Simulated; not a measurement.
# I12Cs4Te2, a composed functional: a self-consistent calculation at fixed positions

Program: an electronic-structure code (development build), plane waves with its own PAW datasets. The cell is a slab in vacuum. It was generated, and needn't be a real material.

## Input

Lengths are in Å, energies in eV and positions fractional. Keys for the starting density, mixing and convergence are left out.

```yaml
crystal:
  lattice:
    - [8.084473, 0.0, 0.0]
    - [3.800433, 6.970842, 0.0]
    - [0.0, 0.0, 28.65438468]
  atoms:
    - { symbol: I, position: [0.444719, 0.492807, 0.42514169] }
    - { symbol: I, position: [0.854832, 0.842411, 0.66268387] }
    - { symbol: I, position: [0.783659, 0.258685, 0.29663872] }
    - { symbol: I, position: [0.104321, 0.668685, 0.53850962] }
    - { symbol: I, position: [0.78893, 0.805875, 0.30788187] }
    - { symbol: I, position: [0.114385, 0.17668, 0.52948758] }
    - { symbol: I, position: [0.421629, 0.980897, 0.4237177] }
    - { symbol: I, position: [0.771932, 0.342344, 0.64503448] }
    - { symbol: I, position: [0.301114, 0.800236, 0.31478426] }
    - { symbol: I, position: [0.624454, 0.147595, 0.52909117] }
    - { symbol: I, position: [0.978594, 0.510542, 0.42264885] }
    - { symbol: I, position: [0.265116, 0.839815, 0.65120424] }
    - { symbol: Cs, position: [0.31021, 0.304271, 0.31152009] }
    - { symbol: Cs, position: [0.591124, 0.69804, 0.52479942] }
    - { symbol: Cs, position: [0.998379, 0.974842, 0.41893925] }
    - { symbol: Cs, position: [0.300701, 0.36292, 0.65524576] }
    - { symbol: Te, position: [0.279581, 0.301515, 0.4871626] }
    - { symbol: Te, position: [0.553997, 0.693732, 0.70336128] }
kpoints:
  mp_grid: { grid: [3, 3, 1], shift: [0.5, 0.5, 0.0] }
magnetization:
  spin_polarized: false
scf:
  occupations: { method: fermi_dirac }
  lower_state_search: "off"
hamiltonian:
  pseudopotentials: { kind: paw }
  xc: { exchange: r2scan, correlation: pbesol }
efield:
  axis: 3
  dipole_correction: true
basis:
  ecutwfc: 500
```

## Result

- Free energy: -127255.9284 eV per cell, -7069.7738 eV per atom (its zero depends on the PAW datasets)
- Energy extrapolated to zero smearing: -127255.7700 eV per cell
- Valence electrons: 272
- k-points at the start of the run: 5
- Spin: not polarised

Electrons near each atom are the smooth valence density's integral over a sphere (radii in Å: I 1.40, Cs 1.40, Te 1.40). The spheres may overlap, only waves up to 11 Å⁻¹ are summed, and the values aren't ionic charges.

| Atom | Electrons |
|---|---|
| I 1 | 15.14 |
| I 2 | 15.08 |
| I 3 | 14.97 |
| I 4 | 15.12 |
| I 5 | 14.96 |
| I 6 | 15.35 |
| I 7 | 15.13 |
| I 8 | 15.04 |
| I 9 | 15.02 |
| I 10 | 15.16 |
| I 11 | 15.12 |
| I 12 | 15.14 |
| Cs 13 | 6.69 |
| Cs 14 | 6.69 |
| Cs 15 | 6.70 |
| Cs 16 | 6.68 |
| Te 17 | 14.22 |
| Te 18 | 14.03 |

Long-wave Fourier components of the smooth valence density, as its integral over the cell times exp(-iG·r), in electrons:

| h k l | d, Å | Re | Im |
|---|---|---|---|
| 0 0 1 | 28.654 | -186 | -9.06 |
| 0 0 2 | 14.327 | 25.2 | 3.40 |
| 0 0 3 | 9.552 | 46.6 | 2.41 |
| 0 0 4 | 7.164 | 4.69 | 12.4 |
| 1 0 0 | 7.098 | -7.53 | -9.80 |
| 0 1 0 | 6.971 | -1.23 | 12.2 |
| 1 0 1 | 6.890 | -2.83 | 20.3 |
| 1 0 -1 | 6.890 | 6.30 | 22.8 |
| 1 1 0 | 6.888 | 4.24 | -0.02 |
| 0 1 1 | 6.773 | -9.21 | 2.27 |
| 0 1 -1 | 6.773 | 15.9 | 7.77 |
| 1 1 1 | 6.697 | 15.4 | -1.11 |
| 1 1 -1 | 6.697 | -1.00 | -15.1 |
| 1 0 2 | 6.360 | 18.3 | -47.1 |

This state isn't known to be the ground state.
